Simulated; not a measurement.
# LaI2Ca3NP, a composed functional: a self-consistent calculation at fixed positions

Program: an electronic-structure code (development build), plane waves with its own PAW datasets. The cell is a stack of two films. It was generated, and needn't be a real material.

## Input

Lengths are in Å, energies in eV and positions fractional. Keys for the starting density, mixing and convergence are left out.

```yaml
crystal:
  lattice:
    - [4.258891, -0.019044, 0.009176]
    - [0.019044, -4.261596, -0.002599]
    - [0.025551, 0.007237, 12.082534]
  atoms:
    - { symbol: La, position: [0.266638, 0.957856, 0.241267] }
    - { symbol: I, position: [0.762984, 0.471116, 0.368108] }
    - { symbol: I, position: [0.781064, 0.481139, 0.101698] }
    - { symbol: Ca, position: [0.40388, 0.516189, 0.629313] }
    - { symbol: Ca, position: [0.936251, 0.529861, 0.865601] }
    - { symbol: Ca, position: [0.894319, 0.023884, 0.63797] }
    - { symbol: "N", position: [0.905888, 0.506384, 0.629123] }
    - { symbol: P, position: [0.402385, 0.012992, 0.863933] }
kpoints:
  mp_grid: { grid: [4, 4, 2], shift: [0.5, 0.5, 0.5] }
magnetization:
  spin_polarized: false
scf:
  occupations: { method: fermi_dirac }
  lower_state_search: "off"
hamiltonian:
  pseudopotentials: { kind: paw }
  xc: { exchange: { slater: 0.23, pbe: 0.77 }, correlation: vwn5 }
basis:
  ecutwfc: 420
```

## Result

- Free energy: -27931.6852 eV per cell, -3491.4606 eV per atom (its zero depends on the PAW datasets)
- Energy extrapolated to zero smearing: -27931.6046 eV per cell
- Valence electrons: 85
- k-points at the start of the run: 16
- Spin: not polarised

Electrons near each atom are the smooth valence density's integral over a sphere (radii in Å: La 1.40, I 1.40, Ca 1.40, N 1.02, P 1.39). The spheres may overlap, only waves up to 11 Å⁻¹ are summed, and the values aren't ionic charges.

| Atom | Electrons |
|---|---|
| La 1 | 8.21 |
| I 2 | 15.19 |
| I 3 | 15.20 |
| Ca 4 | 8.90 |
| Ca 5 | 8.48 |
| Ca 6 | 8.92 |
| N 7 | 4.97 |
| P 8 | 4.32 |

Long-wave Fourier components of the smooth valence density, as its integral over the cell times exp(-iG·r), in electrons:

| h k l | d, Å | Re | Im |
|---|---|---|---|
| 0 0 1 | 12.082 | -3.99 | -3.42 |
| 0 0 2 | 6.041 | -8.89 | -9.29 |
| 0 1 0 | 4.261 | -27.8 | -1.28 |
| 1 0 0 | 4.259 | 10.4 | 23.1 |
| 0 0 3 | 4.027 | 11.1 | 3.17 |
| 1 0 1 | 4.022 | 9.40 | 3.96 |
| 0 1 -1 | 4.020 | 1.17 | -3.80 |
| 0 1 1 | 4.017 | -2.06 | 6.16 |
| 1 0 -1 | 4.011 | -6.10 | -4.03 |
| 1 0 2 | 3.488 | 0.43 | 6.02 |
| 0 1 -2 | 3.484 | -7.09 | -1.23 |
| 0 1 2 | 3.480 | -7.43 | -1.82 |
| 1 0 -2 | 3.474 | -0.37 | 7.14 |
| 1 1 0 | 3.026 | 0.62 | -22.8 |

This state isn't known to be the ground state.
